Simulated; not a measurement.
# Os4Gd2, a composed functional: a self-consistent calculation at fixed positions

Program: an electronic-structure code (development build), plane waves with its own PAW datasets. The cell is a slab in vacuum. It was generated, and needn't be a real material.

## Input

Lengths are in Å, energies in eV and positions fractional. Keys for the starting density, mixing and convergence are left out.

```yaml
crystal:
  lattice:
    - [5.507866, 0.0, 0.0]
    - [-0.101882, 7.671926, 0.0]
    - [0.0, 0.0, 11.29078]
  atoms:
    - { symbol: Os, position: [0.804906, 0.005275, 0.176914] }
    - { symbol: Os, position: [0.634346, 0.747151, 0.058844] }
    - { symbol: Os, position: [0.069143, 0.242668, 0.054666] }
    - { symbol: Os, position: [0.35153, 0.953998, 0.177864] }
    - { symbol: Gd, position: [0.606282, 0.388802, 0.178437] }
    - { symbol: Gd, position: [0.157281, 0.60875, 0.193021] }
kpoints:
  mp_grid: { grid: [3, 3, 1], shift: [0.5, 0.5, 0.0] }
magnetization:
  spin_polarized: false
scf:
  occupations: { method: fermi_dirac, width: 0.0315 }
  lower_state_search: "off"
hamiltonian:
  pseudopotentials: { kind: paw }
  xc: { exchange: { rpw86: 0.83, slater: 0.17 }, correlation: pbesol }
basis:
  ecutwfc: 420
```

## Result

- Free energy: -64281.5222 eV per cell, -10713.5870 eV per atom (its zero depends on the PAW datasets)
- Energy extrapolated to zero smearing: -64281.4739 eV per cell
- Valence electrons: 100
- k-points at the start of the run: 5
- Spin: not polarised

Electrons near each atom are the smooth valence density's integral over a sphere (radii in Å: Os 1.40, Gd 1.40). The spheres may overlap, only waves up to 11 Å⁻¹ are summed, and the values aren't ionic charges.

| Atom | Electrons |
|---|---|
| Os 1 | 14.57 |
| Os 2 | 14.54 |
| Os 3 | 14.38 |
| Os 4 | 14.55 |
| Gd 5 | 15.85 |
| Gd 6 | 15.88 |

Long-wave Fourier components of the smooth valence density, as its integral over the cell times exp(-iG·r), in electrons:

| h k l | d, Å | Re | Im |
|---|---|---|---|
| 0 0 1 | 11.291 | 55.8 | -69.6 |
| 0 1 0 | 7.672 | 4.28 | 3.52 |
| 0 1 1 | 6.346 | 6.55 | -2.34 |
| 0 1 -1 | 6.346 | -0.90 | 3.35 |
| 0 0 2 | 5.645 | -16.7 | -60.9 |
| 1 0 0 | 5.507 | -3.72 | 2.94 |
| 1 0 1 | 4.950 | -0.54 | 9.18 |
| 1 0 -1 | 4.950 | -0.52 | -0.60 |
| 0 1 2 | 4.547 | 1.87 | -6.92 |
| 0 1 -2 | 4.547 | -1.50 | 0.12 |
| 1 -1 0 | 4.502 | -1.49 | 13.9 |
| 1 1 0 | 4.446 | 1.76 | -5.76 |
| 1 -1 1 | 4.182 | 9.74 | 24.0 |
| 1 -1 -1 | 4.182 | 5.21 | 5.10 |

This state isn't known to be the ground state.
